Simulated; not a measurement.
# Te6PtSe2, r2SCAN: a self-consistent calculation at fixed positions

Program: an electronic-structure code (development build), plane waves with its own PAW datasets. The cell is a known structure type with other elements put in, at an estimated volume. It was generated, and needn't be a real material.

## Input

Lengths are in Å, energies in eV and positions fractional. Keys for the starting density, mixing and convergence are left out.

```yaml
crystal:
  lattice:
    - [6.932167, 0.0, 0.0]
    - [-3.466083, 6.003437, 0.0]
    - [0.0, 0.0, 5.584245]
  atoms:
    - { symbol: Te, position: [0.15, 0.85, 0.25] }
    - { symbol: Te, position: [0.15, 0.3, 0.25] }
    - { symbol: Te, position: [0.7, 0.85, 0.25] }
    - { symbol: Te, position: [0.85, 0.15, 0.75] }
    - { symbol: Te, position: [0.3, 0.15, 0.75] }
    - { symbol: Te, position: [0.85, 0.7, 0.75] }
    - { symbol: Pt, position: [0.0, 0.0, 0.0] }
    - { symbol: Se, position: [0.3333, 0.6667, 0.74] }
    - { symbol: Se, position: [0.6667, 0.3333, 0.26] }
kpoints:
  mp_grid: { grid: [3, 3, 3], shift: [0.0, 0.0, 0.0] }
magnetization:
  spin_polarized: false
scf:
  occupations: { method: fermi_dirac, width: 0.0305 }
  lower_state_search: "off"
hamiltonian:
  pseudopotentials: { kind: paw }
  xc: r2scan
basis:
  ecutwfc: 500
```

## Result

- Free energy: -65450.9300 eV per cell, -7272.3256 eV per atom (its zero depends on the PAW datasets)
- Energy extrapolated to zero smearing: -65450.9186 eV per cell
- Valence electrons: 146
- k-points at the start of the run: 10
- Spin: not polarised

Electrons near each atom are the smooth valence density's integral over a sphere (radii in Å: Te 1.40, Pt 1.40, Se 1.40). The spheres may overlap, only waves up to 11 Å⁻¹ are summed, and the values aren't ionic charges.

| Atom | Electrons |
|---|---|
| Te 1 | 14.26 |
| Te 2 | 14.26 |
| Te 3 | 14.26 |
| Te 4 | 14.26 |
| Te 5 | 14.26 |
| Te 6 | 14.26 |
| Pt 7 | 18.83 |
| Se 8 | 14.72 |
| Se 9 | 14.72 |

Long-wave Fourier components of the smooth valence density, as its integral over the cell times exp(-iG·r), in electrons:

| h k l | d, Å | Re | Im |
|---|---|---|---|
| 1 0 0 | 6.003 | 24.8 | 0.00 |
| 0 1 0 | 6.003 | 24.8 | 0.00 |
| 1 -1 0 | 6.003 | 24.8 | 0.00 |
| 0 0 1 | 5.584 | 13.5 | 0.00 |
| 0 1 1 | 4.089 | 7.58 | 0.00 |
| 0 1 -1 | 4.089 | 20.9 | 0.00 |
| 1 0 1 | 4.089 | 20.9 | 0.00 |
| 1 0 -1 | 4.089 | 7.58 | 0.00 |
| 1 -1 1 | 4.089 | 7.59 | 0.00 |
| 1 -1 -1 | 4.089 | 20.9 | 0.00 |
| 1 1 0 | 3.466 | 16.9 | 0.00 |
| 2 -1 0 | 3.466 | 16.9 | 0.00 |
| 1 -2 0 | 3.466 | 16.9 | 0.00 |
| 2 0 0 | 3.002 | -26.6 | 0.00 |

This state isn't known to be the ground state.
